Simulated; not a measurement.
# La2, a composed functional: a self-consistent calculation at fixed positions

Program: an electronic-structure code (development build), plane waves with its own PAW datasets. The cell is a known structure type with other elements put in, at an estimated volume. It was generated, and needn't be a real material.

## Input

Lengths are in Å, energies in eV and positions fractional. Keys for the starting density, mixing and convergence are left out.

```yaml
crystal:
  lattice:
    - [4.393849, 0.0, 0.0]
    - [-2.196924, 3.805185, 0.0]
    - [0.0, 0.0, 7.187154]
  atoms:
    - { symbol: La, position: [0.3333, 0.6667, 0.25] }
    - { symbol: La, position: [0.6666, 0.3333, 0.75] }
kpoints:
  mp_grid: { grid: [3, 3, 2], shift: [0, 0, 0] }
magnetization:
  spin_polarized: false
scf:
  occupations: { method: fermi_dirac }
hamiltonian:
  pseudopotentials: { kind: paw }
  xc:
    exchange: hjs_pbesol
    correlation: pbesol
    exx: { coeff: 0.296, omega: 0.188 }
basis:
  ecutwfc: 420
```

## Result

The hybrid ran on the mesh above. Its free energy and density were then corrected to a 5×5×3 mesh, by adding the change that a PBEsol run showed between the two meshes.

- Free energy: -12387.8237 eV per cell, -6193.9119 eV per atom (its zero depends on the PAW datasets)
- Valence electrons: 22
- k-points at the start of the run: 8
- Spin: not polarised

Electrons near each atom are the smooth valence density's integral over a sphere (radii in Å: La 1.40). The spheres may overlap, only waves up to 11 Å⁻¹ are summed, and the values aren't ionic charges.

| Atom | Electrons |
|---|---|
| La 1 | 7.98 |
| La 2 | 7.98 |

Long-wave Fourier components of the smooth valence density, as its integral over the cell times exp(-iG·r), in electrons:

| h k l | d, Å | Re | Im |
|---|---|---|---|
| 0 1 0 | 3.805 | -5.34 | 0.00 |
| 1 0 0 | 3.805 | -5.34 | 0.00 |
| 1 -1 0 | 3.805 | -5.34 | 0.00 |
| 0 0 2 | 3.594 | -9.97 | 0.00 |
| 0 1 1 | 3.363 | 7.96 | 0.00 |
| 0 1 -1 | 3.363 | -7.96 | 0.00 |
| 1 0 1 | 3.363 | -7.96 | 0.00 |
| 1 0 -1 | 3.363 | 7.96 | 0.00 |
| 1 -1 1 | 3.363 | 7.96 | 0.00 |
| 1 -1 -1 | 3.363 | -7.96 | 0.00 |
| 0 1 2 | 2.613 | 3.15 | 0.00 |
| 0 1 -2 | 2.613 | 3.15 | 0.00 |
| 1 0 2 | 2.613 | 3.16 | 0.00 |
| 1 0 -2 | 2.613 | 3.16 | 0.00 |

This state isn't known to be the ground state.
